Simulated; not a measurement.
# Fe2In4Se8, a composed functional: a self-consistent calculation at fixed positions

Program: an electronic-structure code (development build), plane waves with its own PAW datasets. The cell is a known structure type with other elements put in, then strained and with its atoms displaced. It was generated, and needn't be a real material.

## Input

Lengths are in Å, energies in eV and positions fractional. Keys for the starting density, mixing and convergence are left out.

```yaml
crystal:
  lattice:
    - [-0.034987, 5.436123, 5.446438]
    - [5.44972, -0.016532, 5.427983]
    - [5.453249, 5.421198, -0.020061]
  atoms:
    - { symbol: Fe, position: [0.003571, 0.996746, 0.999724] }
    - { symbol: Fe, position: [0.252596, 0.250214, 0.251043] }
    - { symbol: In, position: [0.632693, 0.624186, 0.626993] }
    - { symbol: In, position: [0.131088, 0.621667, 0.622073] }
    - { symbol: In, position: [0.622175, 0.622155, 0.13206] }
    - { symbol: In, position: [0.625855, 0.136861, 0.618755] }
    - { symbol: Se, position: [0.377701, 0.383604, 0.384982] }
    - { symbol: Se, position: [0.39989, 0.864529, 0.864437] }
    - { symbol: Se, position: [0.382799, 0.384663, 0.84415] }
    - { symbol: Se, position: [0.866461, 0.399537, 0.865657] }
    - { symbol: Se, position: [0.849247, 0.379322, 0.387567] }
    - { symbol: Se, position: [0.868861, 0.864454, 0.868437] }
    - { symbol: Se, position: [0.379674, 0.854528, 0.383061] }
    - { symbol: Se, position: [0.863353, 0.871288, 0.405496] }
kpoints:
  mp_grid: { grid: [3, 3, 3], shift: [0.5, 0.5, 0.5] }
magnetization:
  spin_polarized: false
scf:
  occupations: { method: gaussian, width: 0.2744 }
  lower_state_search: "off"
hamiltonian:
  pseudopotentials: { kind: paw }
  xc: { exchange: r2scan, correlation: pbe }
basis:
  ecutwfc: 500
```

## Result

- Free energy: -75240.6866 eV per cell, -5374.3348 eV per atom (its zero depends on the PAW datasets)
- Energy extrapolated to zero smearing: -75240.5665 eV per cell
- Valence electrons: 212
- k-points at the start of the run: 14
- Spin: not polarised

Electrons near each atom are the smooth valence density's integral over a sphere (radii in Å: Fe 1.40, In 1.40, Se 1.40). The spheres may overlap, only waves up to 11 Å⁻¹ are summed, and the values aren't ionic charges.

| Atom | Electrons |
|---|---|
| Fe 1 | 15.19 |
| Fe 2 | 15.21 |
| In 3 | 11.55 |
| In 4 | 11.56 |
| In 5 | 11.51 |
| In 6 | 11.57 |
| Se 7 | 15.25 |
| Se 8 | 15.21 |
| Se 9 | 15.25 |
| Se 10 | 15.22 |
| Se 11 | 15.24 |
| Se 12 | 15.18 |
| Se 13 | 15.21 |
| Se 14 | 15.21 |

Long-wave Fourier components of the smooth valence density, as its integral over the cell times exp(-iG·r), in electrons:

| h k l | d, Å | Re | Im |
|---|---|---|---|
| 1 0 0 | 6.321 | -7.40 | 6.72 |
| 0 0 1 | 6.298 | -9.57 | 8.14 |
| 0 1 0 | 6.292 | -7.98 | 6.51 |
| 1 1 1 | 6.267 | -7.14 | -7.64 |
| 0 1 1 | 5.469 | 0.03 | 0.48 |
| 1 1 0 | 5.447 | 1.26 | 0.26 |
| 1 0 1 | 5.437 | 0.03 | 0.24 |
| 1 0 -1 | 3.873 | 26.9 | -0.83 |
| 1 -1 0 | 3.867 | 26.4 | -0.58 |
| 0 1 -1 | 3.849 | 26.6 | 2.98 |
| 2 1 1 | 3.847 | 26.3 | -0.11 |
| 1 2 1 | 3.846 | 26.4 | 1.94 |
| 1 1 2 | 3.845 | 26.9 | 1.47 |
| 1 -1 -1 | 3.306 | 21.0 | 20.5 |

This state isn't known to be the ground state.
